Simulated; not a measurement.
# SnSMn3, PBE with spin-orbit coupling: a self-consistent calculation at fixed positions

Program: an electronic-structure code (development build), plane waves with its own PAW datasets. The cell is a known structure type with other elements put in, at an estimated volume. It was generated, and needn't be a real material.

## Input

Lengths are in Å, energies in eV and positions fractional. Keys for the starting density, mixing and convergence are left out.

```yaml
crystal:
  lattice:
    - [4.21957573, 0.0, 0.0]
    - [0.0, 4.21957573, 0.0]
    - [0.0, 0.0, 4.21957573]
  atoms:
    - { symbol: Sn, position: [0.0, 0.0, 0.0] }
    - { symbol: S, position: [0.5, 0.5, 0.5] }
    - { symbol: Mn, position: [0.0, 0.5, 0.5], spin: 4.5, spin_axis: [0.0, 0.0, 1.0] }
    - { symbol: Mn, position: [0.5, 0.0, 0.5], spin: -4.5, spin_axis: [0.0, 0.0, 1.0] }
    - { symbol: Mn, position: [0.5, 0.5, 0.0], spin: 4.5, spin_axis: [0.0, 0.0, 1.0] }
kpoints:
  mp_grid: { grid: [4, 4, 4], shift: [0.5, 0.5, 0.5] }
magnetization:
  noncollinear: true
  spin_orbit: true
scf:
  occupations: { method: cold, width: 0.0848 }
hamiltonian:
  pseudopotentials: { kind: paw_fr }
  xc: pbe
basis:
  ecutwfc: 420
```

## Result

- Free energy: -18624.9948 eV per cell, -3724.9990 eV per atom (its zero depends on the PAW datasets)
- Energy extrapolated to zero smearing: -18624.9954 eV per cell
- Valence electrons: 65
- k-points at the start of the run: 8
- Spin: spinor wavefunctions
- Total spin moment of the cell: about (0.0, 0.0, 2.7) μB

Electrons near each atom are the smooth valence density's integral over a sphere (radii in Å: Sn 1.40, S 1.32, Mn 1.40). The spheres may overlap, only waves up to 11 Å⁻¹ are summed, and the values aren't ionic charges. The spin moments are the program's own, under a smooth weight round each atom that overlaps its neighbours', so an atom can show some of a neighbour's spin and they needn't add up to the total.

| Atom | Electrons | Spin moment (x, y, z), μB |
|---|---|---|
| Sn 1 | 12.25 | 0.00, 0.00, -0.03 |
| S 2 | 6.58 | 0.00, 0.00, 0.09 |
| Mn 3 | 14.88 | 0.00, 0.00, 2.48 |
| Mn 4 | 14.88 | 0.00, 0.00, -2.39 |
| Mn 5 | 14.88 | 0.00, 0.00, 2.48 |

Long-wave Fourier components of the smooth valence density, as its integral over the cell times exp(-iG·r), in electrons:

| h k l | d, Å | Re | Im |
|---|---|---|---|
| 0 0 1 | 4.220 | -5.85 | 0.00 |
| 0 1 0 | 4.220 | -5.89 | 0.00 |
| 1 0 0 | 4.220 | -5.85 | 0.00 |
| 0 1 1 | 2.984 | 0.30 | 0.00 |
| 0 1 -1 | 2.984 | 0.30 | 0.00 |
| 1 0 1 | 2.984 | 0.30 | 0.00 |
| 1 0 -1 | 2.984 | 0.30 | 0.00 |
| 1 1 0 | 2.984 | 0.30 | 0.00 |
| 1 -1 0 | 2.984 | 0.30 | 0.00 |
| 1 1 1 | 2.436 | 31.9 | 0.00 |
| 1 1 -1 | 2.436 | 31.9 | 0.00 |
| 1 -1 1 | 2.436 | 31.9 | 0.00 |
| 1 -1 -1 | 2.436 | 31.9 | 0.00 |
| 0 0 2 | 2.110 | 30.4 | 0.00 |

This state isn't known to be the ground state.
